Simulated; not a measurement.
# La2PdO4, PBEsol with spin-orbit coupling: a self-consistent calculation at fixed positions

Program: an electronic-structure code (development build), plane waves with its own PAW datasets. The cell is strained, with displaced atoms. It was generated, and needn't be a real material.

## Input

Lengths are in Å, energies in eV and positions fractional. Keys for the starting density, mixing and convergence are left out.

```yaml
crystal:
  lattice:
    - [0.050307, 4.054753, 0.002108]
    - [4.078677, 0.050307, -0.070614]
    - [2.174374, 2.04925, -6.173113]
  atoms:
    - { symbol: La, position: [0.355559, 0.358841, 0.302228] }
    - { symbol: La, position: [0.65368, 0.674435, 0.698339] }
    - { symbol: Pd, position: [0.998375, 0.99412, 0.008212], spin: 1, spin_axis: [0.31705, 0.2988, -0.90011] }
    - { symbol: O, position: [0.50206, 0.011328, 0.001129] }
    - { symbol: O, position: [0.003731, 0.502073, 0.004559] }
    - { symbol: O, position: [0.76059, 0.255005, 0.49199] }
    - { symbol: O, position: [0.246508, 0.732514, 0.504323] }
kpoints:
  mp_grid: { grid: [5, 5, 3], shift: [0.5, 0.5, 0.5] }
magnetization:
  noncollinear: true
  spin_orbit: true
scf:
  occupations: { method: fermi_dirac }
hamiltonian:
  pseudopotentials: { kind: paw_fr }
  xc: pbesol
basis:
  ecutwfc: 420
```

## Result

- Free energy: -21493.1173 eV per cell, -3070.4453 eV per atom (its zero depends on the PAW datasets)
- Energy extrapolated to zero smearing: -21493.0789 eV per cell
- Valence electrons: 64
- k-points at the start of the run: 75
- Spin: spinor wavefunctions, with every site's spin moment under 0.01 μB

Electrons near each atom are the smooth valence density's integral over a sphere (radii in Å: La 1.40, Pd 1.40, O 0.95). The spheres may overlap, only waves up to 11 Å⁻¹ are summed, and the values aren't ionic charges.

| Atom | Electrons |
|---|---|
| La 1 | 8.33 |
| La 2 | 8.31 |
| Pd 3 | 17.55 |
| O 4 | 5.64 |
| O 5 | 5.63 |
| O 6 | 5.70 |
| O 7 | 5.69 |

Long-wave Fourier components of the smooth valence density, as its integral over the cell times exp(-iG·r), in electrons:

| h k l | d, Å | Re | Im |
|---|---|---|---|
| 0 0 1 | 6.136 | 10.4 | -1.16 |
| 0 1 1 | 3.909 | 6.76 | 0.40 |
| 1 0 0 | 3.851 | 7.17 | 0.27 |
| 1 0 1 | 3.847 | 6.86 | -0.52 |
| 0 1 0 | 3.828 | 6.49 | 0.83 |
| 0 0 2 | 3.068 | 23.1 | -1.28 |
| 0 1 2 | 2.939 | 18.7 | -1.60 |
| 1 1 1 | 2.910 | 1.28 | -0.65 |
| 1 0 -1 | 2.882 | 17.6 | 0.56 |
| 1 0 2 | 2.877 | 18.0 | -1.50 |
| 1 -1 0 | 2.839 | 1.05 | 0.59 |
| 0 1 -1 | 2.838 | 19.0 | -0.07 |
| 1 1 2 | 2.654 | 8.76 | 0.80 |
| 1 1 0 | 2.606 | 8.21 | 1.42 |

This state isn't known to be the ground state.
